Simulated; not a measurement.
# CsHgN3O6, RPBE: a self-consistent calculation at fixed positions

Program: an electronic-structure code (development build), plane waves with its own PAW datasets. The cell is disordered. It was generated, and needn't be a real material.

## Input

Lengths are in Å, energies in eV and positions fractional. Keys for the starting density, mixing and convergence are left out.

```yaml
crystal:
  lattice:
    - [5.280182, -0.460352, 0.511562]
    - [-0.43731, 5.703235, -0.809795]
    - [0.312244, 0.185216, 5.792534]
  atoms:
    - { symbol: Cs, position: [0.841726, 0.675994, 0.853703] }
    - { symbol: Hg, position: [0.618097, 0.178239, 0.473638] }
    - { symbol: "N", position: [0.365822, 0.947823, 0.009904] }
    - { symbol: "N", position: [0.06714, 0.90284, 0.338555] }
    - { symbol: "N", position: [0.921926, 0.465346, 0.31118] }
    - { symbol: O, position: [0.574571, 0.551248, 0.359409] }
    - { symbol: O, position: [0.677273, 0.161536, 0.935673] }
    - { symbol: O, position: [0.025213, 0.158938, 0.594548] }
    - { symbol: O, position: [0.279792, 0.460322, 0.067993] }
    - { symbol: O, position: [0.314732, 0.895676, 0.567154] }
    - { symbol: O, position: [0.240894, 0.624514, 0.375829] }
kpoints:
  mp_grid: { grid: [4, 3, 3], shift: [0.5, 0.0, 0.0] }
magnetization:
  spin_polarized: false
scf:
  occupations: { method: fermi_dirac }
  lower_state_search: "off"
hamiltonian:
  pseudopotentials: { kind: paw }
  xc: rpbe
basis:
  ecutwfc: 420
```

## Result

- Free energy: -24046.7584 eV per cell, -2186.0689 eV per atom (its zero depends on the PAW datasets)
- Energy extrapolated to zero smearing: -24046.6110 eV per cell
- Valence electrons: 80
- k-points at the start of the run: 18
- Spin: not polarised

Electrons near each atom are the smooth valence density's integral over a sphere (radii in Å: Cs 1.40, Hg 1.40, N 1.02, O 0.95). The spheres may overlap, only waves up to 11 Å⁻¹ are summed, and the values aren't ionic charges.

| Atom | Electrons |
|---|---|
| Cs 1 | 6.73 |
| Hg 2 | 18.43 |
| N 3 | 4.09 |
| N 4 | 4.11 |
| N 5 | 4.22 |
| O 6 | 5.29 |
| O 7 | 5.25 |
| O 8 | 5.26 |
| O 9 | 5.19 |
| O 10 | 5.34 |
| O 11 | 5.24 |

Long-wave Fourier components of the smooth valence density, as its integral over the cell times exp(-iG·r), in electrons:

| h k l | d, Å | Re | Im |
|---|---|---|---|
| 0 0 1 | 5.718 | -19.4 | -8.56 |
| 0 1 0 | 5.666 | 3.88 | -8.60 |
| 1 0 0 | 5.199 | -8.93 | 4.30 |
| 0 1 -1 | 4.218 | -8.22 | -1.48 |
| 1 -1 0 | 4.179 | -19.4 | -7.19 |
| 1 0 1 | 4.122 | -0.21 | -1.07 |
| 0 1 1 | 3.856 | -5.05 | 18.3 |
| 1 -1 1 | 3.686 | 10.1 | 6.80 |
| 1 0 -1 | 3.620 | 7.91 | -6.24 |
| 1 1 0 | 3.558 | 11.1 | 8.75 |
| 1 -1 -1 | 3.130 | 8.26 | 3.43 |
| 1 1 1 | 3.066 | -7.68 | -5.23 |
| 1 1 -1 | 2.977 | -15.6 | 5.11 |
| 0 0 2 | 2.859 | 19.3 | 11.8 |

This state isn't known to be the ground state.
